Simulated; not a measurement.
# TbPb2IO4, r2SCAN: a self-consistent calculation at fixed positions

Program: an electronic-structure code (development build), plane waves with its own PAW datasets. The cell is a known structure type with other elements put in, then strained and with its atoms displaced. It was generated, and needn't be a real material.

## Input

Lengths are in Å, energies in eV and positions fractional. Keys for the starting density, mixing and convergence are left out.

```yaml
crystal:
  lattice:
    - [4.08966, -0.070121, 0.126108]
    - [-0.070121, 4.059118, 0.04132]
    - [0.290977, 0.095339, 9.384175]
  atoms:
    - { symbol: Tb, position: [0.967539, 0.979833, 0.003284], spin: 3.0 }
    - { symbol: Pb, position: [0.493938, 0.518295, 0.715923] }
    - { symbol: Pb, position: [0.45553, 0.48608, 0.266293] }
    - { symbol: I, position: [0.003869, 0.961646, 0.509087] }
    - { symbol: O, position: [0.486765, 0.0079, 0.82599] }
    - { symbol: O, position: [0.009483, 0.424739, 0.851869] }
    - { symbol: O, position: [0.487953, 0.957819, 0.177737] }
    - { symbol: O, position: [0.015149, 0.511481, 0.178584] }
kpoints:
  mp_grid: { grid: [5, 5, 2], shift: [0.5, 0.5, 0.5] }
magnetization:
  spin_polarized: true
  magnetic_field: -2.67
scf:
  occupations: { method: fermi_dirac, width: 0.098 }
hamiltonian:
  pseudopotentials: { kind: paw }
  xc: r2scan
basis:
  ecutwfc: 500
```

## Result

- Free energy: -43602.8748 eV per cell, -5450.3593 eV per atom (its zero depends on the PAW datasets)
- Energy extrapolated to zero smearing: -43602.7952 eV per cell
- Valence electrons: 88
- k-points at the start of the run: 25
- Spin: collinear
- Total spin moment of the cell: about -6.1 μB

Electrons near each atom are the smooth valence density's integral over a sphere (radii in Å: Tb 1.40, Pb 1.40, I 1.40, O 0.95). The spheres may overlap, only waves up to 11 Å⁻¹ are summed, and the values aren't ionic charges. The spin moments are the program's own, from other spheres that don't overlap.

| Atom | Electrons | Spin moment, μB |
|---|---|---|
| Tb 1 | 16.44 | -6.02 |
| Pb 2 | 11.88 | 0.00 |
| Pb 3 | 12.12 | 0.01 |
| I 4 | 15.08 | 0.01 |
| O 5 | 5.60 | -0.02 |
| O 6 | 5.60 | -0.03 |
| O 7 | 5.67 | 0.00 |
| O 8 | 5.67 | 0.00 |

Long-wave Fourier components of the smooth valence density, as its integral over the cell times exp(-iG·r), in electrons:

| h k l | d, Å | Re | Im |
|---|---|---|---|
| 0 0 1 | 9.369 | 8.97 | -0.29 |
| 0 0 2 | 4.684 | -2.99 | -3.14 |
| 1 0 0 | 4.082 | 7.50 | -2.10 |
| 0 1 0 | 4.057 | 7.41 | 4.07 |
| 1 0 1 | 3.831 | 2.45 | 2.34 |
| 0 1 1 | 3.753 | 5.72 | -0.48 |
| 0 1 -1 | 3.693 | 2.31 | -3.63 |
| 1 0 -1 | 3.660 | 6.76 | 2.70 |
| 1 0 2 | 3.177 | 38.4 | 6.03 |
| 0 0 3 | 3.123 | -9.51 | 5.26 |
| 0 1 2 | 3.100 | 39.0 | 3.49 |
| 0 1 -2 | 3.034 | 29.7 | 3.68 |
| 1 0 -2 | 2.987 | 35.8 | 4.32 |
| 1 -1 0 | 2.930 | 17.9 | 3.36 |

This state isn't known to be the ground state. An open f shell has many self-consistent states, and a run often ends in a higher one.
